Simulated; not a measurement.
# TaPr, PBE: a self-consistent calculation at fixed positions

Program: an electronic-structure code (development build), plane waves with its own PAW datasets. The cell is a known structure type with other elements put in, at an estimated volume. It was generated, and needn't be a real material.

## Input

Lengths are in Å, energies in eV and positions fractional. Keys for the starting density, mixing and convergence are left out.

```yaml
crystal:
  lattice:
    - [3.908677, 0.0, 0.0]
    - [0.0, 3.908677, 0.0]
    - [0.0, 0.0, 3.908677]
  atoms:
    - { symbol: Ta, position: [0.0, 0.0, 0.0] }
    - { symbol: Pr, position: [0.5, 0.5, 0.5] }
kpoints:
  mp_grid: { grid: [5, 5, 5], shift: [0.5, 0.5, 0.5] }
magnetization:
  spin_polarized: false
scf:
  occupations: { method: fermi_dirac, width: 0.094 }
  lower_state_search: "off"
hamiltonian:
  pseudopotentials: { kind: paw }
  xc: pbe
basis:
  ecutwfc: 420
```

## Result

- Free energy: -16864.5269 eV per cell, -8432.2635 eV per atom (its zero depends on the PAW datasets)
- Energy extrapolated to zero smearing: -16864.3217 eV per cell
- Valence electrons: 26
- k-points at the start of the run: 10
- Spin: not polarised

Electrons near each atom are the smooth valence density's integral over a sphere (radii in Å: Ta 1.40, Pr 1.40). The spheres may overlap, only waves up to 11 Å⁻¹ are summed, and the values aren't ionic charges.

| Atom | Electrons |
|---|---|
| Ta 1 | 10.82 |
| Pr 2 | 10.41 |

Long-wave Fourier components of the smooth valence density, as its integral over the cell times exp(-iG·r), in electrons:

| h k l | d, Å | Re | Im |
|---|---|---|---|
| 0 0 1 | 3.909 | 0.81 | 0.00 |
| 0 1 0 | 3.909 | 0.81 | 0.00 |
| 1 0 0 | 3.909 | 0.81 | 0.00 |
| 0 1 1 | 2.764 | 10.7 | 0.00 |
| 0 1 -1 | 2.764 | 10.7 | 0.00 |
| 1 0 1 | 2.764 | 10.7 | 0.00 |
| 1 0 -1 | 2.764 | 10.7 | 0.00 |
| 1 1 0 | 2.764 | 10.7 | 0.00 |
| 1 -1 0 | 2.764 | 10.7 | 0.00 |
| 1 1 1 | 2.257 | 0.93 | 0.00 |
| 1 1 -1 | 2.257 | 0.93 | 0.00 |
| 1 -1 1 | 2.257 | 0.93 | 0.00 |
| 1 -1 -1 | 2.257 | 0.93 | 0.00 |
| 0 0 2 | 1.954 | 5.56 | 0.00 |

This state isn't known to be the ground state.
